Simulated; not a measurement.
# K2O4Pr2, a composed functional: a self-consistent calculation at fixed positions

Program: an electronic-structure code (development build), plane waves with its own PAW datasets. The cell is strained, with displaced atoms. It was generated, and needn't be a real material.

## Input

Lengths are in Å, energies in eV and positions fractional. Keys for the starting density, mixing and convergence are left out.

```yaml
crystal:
  lattice:
    - [5.271043, 3.169139, 0.018455]
    - [-1.7649, 3.182797, 0.09888]
    - [-0.064735, -1.964236, 6.398645]
  atoms:
    - { symbol: K, position: [0.007451, 0.995817, 0.004856] }
    - { symbol: K, position: [0.497864, 0.501381, 0.004925] }
    - { symbol: O, position: [0.116106, 0.304934, 0.683294] }
    - { symbol: O, position: [0.625815, 0.858496, 0.6906] }
    - { symbol: O, position: [0.365647, 0.168608, 0.308273] }
    - { symbol: O, position: [0.88364, 0.658859, 0.30631] }
    - { symbol: Pr, position: [0.250899, 0.744743, 0.490374] }
    - { symbol: Pr, position: [0.749346, 0.275203, 0.518434] }
kpoints:
  mp_grid: { grid: [3, 5, 3], shift: [0.5, 0.5, 0.5] }
magnetization:
  spin_polarized: false
scf:
  occupations: { method: fermi_dirac }
  lower_state_search: standard
hamiltonian:
  pseudopotentials: { kind: paw }
  xc: { exchange: r2scan, correlation: pbe }
basis:
  ecutwfc: 500
```

## Result

- Free energy: -19264.6513 eV per cell, -2408.0814 eV per atom (its zero depends on the PAW datasets)
- Energy extrapolated to zero smearing: -19264.4959 eV per cell
- Valence electrons: 68
- k-points at the start of the run: 23
- Spin: not polarised

Electrons near each atom are the smooth valence density's integral over a sphere (radii in Å: K 1.40, O 0.95, Pr 1.40). The spheres may overlap, only waves up to 11 Å⁻¹ are summed, and the values aren't ionic charges.

| Atom | Electrons |
|---|---|
| K 1 | 7.88 |
| K 2 | 7.86 |
| O 3 | 5.68 |
| O 4 | 5.70 |
| O 5 | 5.69 |
| O 6 | 5.66 |
| Pr 7 | 10.50 |
| Pr 8 | 10.49 |

Long-wave Fourier components of the smooth valence density, as its integral over the cell times exp(-iG·r), in electrons:

| h k l | d, Å | Re | Im |
|---|---|---|---|
| 0 0 1 | 6.444 | -14.2 | -0.08 |
| 1 0 0 | 6.074 | 0.64 | -0.65 |
| 1 0 -1 | 4.801 | 1.99 | 0.20 |
| 1 0 1 | 4.117 | -2.35 | -0.37 |
| 0 1 0 | 3.547 | -0.10 | -0.72 |
| 0 1 -1 | 3.450 | -0.86 | -0.87 |
| 0 0 2 | 3.222 | 8.80 | -1.85 |
| 1 1 -1 | 3.110 | 0.71 | 0.53 |
| 1 -1 0 | 3.063 | 3.42 | -1.04 |
| 1 1 0 | 3.062 | 3.93 | -1.27 |
| 1 0 -2 | 3.046 | -2.59 | -0.38 |
| 2 0 0 | 3.037 | -0.76 | -0.34 |
| 2 0 -1 | 2.925 | 3.77 | 0.11 |
| 1 -1 1 | 2.900 | 2.78 | -0.49 |

This state isn't known to be the ground state.
